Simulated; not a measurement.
# HgSnCu2S4, HSE06: a self-consistent calculation at fixed positions

Program: an electronic-structure code (development build), plane waves with its own PAW datasets. The cell is strained, with displaced atoms. It was generated, and needn't be a real material.

## Input

Lengths are in Å, energies in eV and positions fractional. Keys for the starting density, mixing and convergence are left out.

```yaml
crystal:
  lattice:
    - [-0.009735, 5.379091, -0.121246]
    - [5.604912, -0.009735, -0.077935]
    - [2.873432, 2.802669, -5.387217]
  atoms:
    - { symbol: Hg, position: [0.945909, 0.980379, 0.033209] }
    - { symbol: Sn, position: [0.540581, 0.476319, 0.001537] }
    - { symbol: Cu, position: [0.247412, 0.80486, 0.476164] }
    - { symbol: Cu, position: [0.745508, 0.178833, 0.54029] }
    - { symbol: S, position: [0.702285, 0.604848, 0.245729] }
    - { symbol: S, position: [0.349158, 0.859623, 0.776425] }
    - { symbol: S, position: [0.097825, 0.08865, 0.293435] }
    - { symbol: S, position: [0.830003, 0.379359, 0.776415] }
kpoints:
  mp_grid: { grid: [2, 2, 2], shift: [0, 0, 0] }
magnetization:
  spin_polarized: false
scf:
  occupations: { method: fermi_dirac }
hamiltonian:
  pseudopotentials: { kind: paw }
  xc: hse06
basis:
  ecutwfc: 420
```

## Result

The hybrid ran on the mesh above. Its free energy and density were then corrected to a 4×4×4 mesh, by adding the change that a PBE run showed between the two meshes.

- Free energy: -36700.4300 eV per cell, -4587.5538 eV per atom (its zero depends on the PAW datasets)
- Valence electrons: 96
- k-points at the start of the run: 8
- Spin: not polarised

Electrons near each atom are the smooth valence density's integral over a sphere (radii in Å: Hg 1.40, Sn 1.40, Cu 1.40, S 1.32). The spheres may overlap, only waves up to 11 Å⁻¹ are summed, and the values aren't ionic charges.

| Atom | Electrons |
|---|---|
| Hg 1 | 19.20 |
| Sn 2 | 12.76 |
| Cu 3 | 18.82 |
| Cu 4 | 18.87 |
| S 5 | 6.00 |
| S 6 | 5.51 |
| S 7 | 5.82 |
| S 8 | 6.02 |

Long-wave Fourier components of the smooth valence density, as its integral over the cell times exp(-iG·r), in electrons:

| h k l | d, Å | Re | Im |
|---|---|---|---|
| 0 0 1 | 5.282 | -5.63 | -1.84 |
| 0 1 1 | 5.009 | -2.19 | -2.64 |
| 0 1 0 | 4.893 | 18.5 | 1.85 |
| 1 0 1 | 4.880 | -0.47 | 3.36 |
| 1 0 0 | 4.706 | 6.43 | 10.0 |
| 1 -1 0 | 3.888 | -6.93 | -3.52 |
| 1 1 1 | 3.870 | -7.46 | 3.33 |
| 1 1 2 | 3.202 | 53.4 | 10.3 |
| 1 -1 1 | 3.150 | 42.9 | -16.1 |
| 1 -1 -1 | 3.112 | 47.5 | 13.0 |
| 1 1 0 | 3.047 | 47.9 | -3.53 |
| 0 1 2 | 3.020 | 5.02 | -4.20 |
| 1 0 2 | 3.008 | 16.1 | 0.01 |
| 0 1 -1 | 2.944 | -13.3 | 1.86 |

This state isn't known to be the ground state.
